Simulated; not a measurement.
# CsCl, a composed functional: a self-consistent calculation at fixed positions

Program: an electronic-structure code (development build), plane waves with its own PAW datasets. The cell is a known structure type with other elements put in, at an estimated volume. It was generated, and needn't be a real material.

## Input

Lengths are in Å, energies in eV and positions fractional. Keys for the starting density, mixing and convergence are left out.

```yaml
crystal:
  lattice:
    - [0.0, 3.247991, 3.247991]
    - [3.247991, 0.0, 3.247991]
    - [3.247991, 3.247991, 0.0]
  atoms:
    - { symbol: Cs, position: [0.0, 0.0, 0.0] }
    - { symbol: Cl, position: [0.5, 0.5, 0.5] }
kpoints:
  mp_grid: { grid: [3, 3, 3], shift: [0, 0, 0] }
magnetization:
  spin_polarized: false
scf:
  occupations: { method: fermi_dirac }
hamiltonian:
  pseudopotentials: { kind: paw }
  xc: { exchange: pbe, correlation: pbe, exx: { coeff: 0.433 } }
basis:
  ecutwfc: 420
```

## Result

The hybrid ran on the mesh above. Its free energy and density were then corrected to a 5×5×5 mesh, by adding the change that a PBE run showed between the two meshes.

- Free energy: -6762.5958 eV per cell, -3381.2979 eV per atom (its zero depends on the PAW datasets)
- Valence electrons: 16
- k-points at the start of the run: 4
- Spin: not polarised

Electrons near each atom are the smooth valence density's integral over a sphere (radii in Å: Cs 1.40, Cl 1.28). The spheres may overlap, only waves up to 11 Å⁻¹ are summed, and the values aren't ionic charges.

| Atom | Electrons |
|---|---|
| Cs 1 | 6.73 |
| Cl 2 | 6.30 |

Long-wave Fourier components of the smooth valence density, as its integral over the cell times exp(-iG·r), in electrons:

| h k l | d, Å | Re | Im |
|---|---|---|---|
| 0 0 1 | 3.751 | -0.32 | 0.00 |
| 0 1 0 | 3.751 | -0.32 | 0.00 |
| 1 0 0 | 3.751 | -0.32 | 0.00 |
| 1 1 1 | 3.751 | -0.32 | 0.00 |
| 0 1 1 | 3.248 | 7.53 | 0.00 |
| 1 0 1 | 3.248 | 7.53 | 0.00 |
| 1 1 0 | 3.248 | 7.53 | 0.00 |
| 0 1 -1 | 2.297 | 3.43 | 0.00 |
| 1 0 -1 | 2.297 | 3.43 | 0.00 |
| 1 1 2 | 2.297 | 3.43 | 0.00 |
| 1 2 1 | 2.297 | 3.43 | 0.00 |
| 1 -1 0 | 2.297 | 3.43 | 0.00 |
| 2 1 1 | 2.297 | 3.43 | 0.00 |
| 0 1 2 | 1.959 | -0.73 | 0.00 |

This state isn't known to be the ground state.
